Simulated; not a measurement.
# Yb3Mg3Au3, PBE: a self-consistent calculation at fixed positions

Program: an electronic-structure code (development build), plane waves with its own PAW datasets. The cell is a known structure type with other elements put in, at an estimated volume. It was generated, and needn't be a real material.

## Input

Lengths are in Å, energies in eV and positions fractional. Keys for the starting density, mixing and convergence are left out.

```yaml
crystal:
  lattice:
    - [7.3956119, 0.0, 0.0]
    - [-3.69780545, 6.40478721, 0.0]
    - [0.0, 0.0, 4.03535813]
  atoms:
    - { symbol: Yb, position: [0.58449, 0.0, 0.0] }
    - { symbol: Yb, position: [0.41551, 0.41551, 0.0] }
    - { symbol: Yb, position: [0.0, 0.58449, 0.0] }
    - { symbol: Mg, position: [0.239, 0.0, 0.5] }
    - { symbol: Mg, position: [0.761, 0.761, 0.5] }
    - { symbol: Mg, position: [0.0, 0.239, 0.5] }
    - { symbol: Au, position: [0.3333, 0.6667, 0.5] }
    - { symbol: Au, position: [0.6667, 0.3333, 0.5] }
    - { symbol: Au, position: [0.0, 0.0, 0.0] }
kpoints:
  mp_grid: { grid: [3, 3, 5], shift: [0.0, 0.0, 0.0] }
magnetization:
  spin_polarized: true
scf:
  occupations: { method: fermi_dirac }
hamiltonian:
  pseudopotentials: { kind: paw }
  xc: pbe
basis:
  ecutwfc: 420
```

## Result

- Free energy: -86610.1610 eV per cell, -9623.3512 eV per atom (its zero depends on the PAW datasets)
- Energy extrapolated to zero smearing: -86609.9621 eV per cell
- Valence electrons: 159
- k-points at the start of the run: 12
- Spin: collinear, with every site's spin moment under 0.01 μB

Electrons near each atom are the smooth valence density's integral over a sphere (radii in Å: Yb 1.40, Mg 1.40, Au 1.40). The spheres may overlap, only waves up to 11 Å⁻¹ are summed, and the values aren't ionic charges.

| Atom | Electrons |
|---|---|
| Yb 1 | 22.07 |
| Yb 2 | 22.07 |
| Yb 3 | 22.07 |
| Mg 4 | 9.13 |
| Mg 5 | 9.13 |
| Mg 6 | 9.13 |
| Au 7 | 17.96 |
| Au 8 | 17.96 |
| Au 9 | 18.05 |

Long-wave Fourier components of the smooth valence density, as the integral over the cell of the density times exp(-iG·r), in electrons:

| h k l | d, Å | Re | Im |
|---|---|---|---|
| 1 0 0 | 6.405 | -5.39 | 0.00 |
| 0 1 0 | 6.405 | -5.39 | 0.00 |
| 1 -1 0 | 6.405 | -5.41 | 0.00 |
| 0 0 1 | 4.035 | 18.5 | 0.00 |
| 1 1 0 | 3.698 | 11.9 | 20.1 |
| 1 -2 0 | 3.698 | 11.9 | 20.1 |
| 2 -1 0 | 3.698 | 11.9 | -20.1 |
| 1 0 1 | 3.414 | 4.67 | 0.00 |
| 1 0 -1 | 3.414 | 4.67 | 0.00 |
| 0 1 1 | 3.414 | 4.67 | 0.00 |
| 0 1 -1 | 3.414 | 4.67 | 0.00 |
| 1 -1 1 | 3.414 | 4.69 | 0.00 |
| 1 -1 -1 | 3.414 | 4.69 | 0.00 |
| 2 0 0 | 3.202 | 26.5 | 0.00 |

This state isn't known to be the ground state.
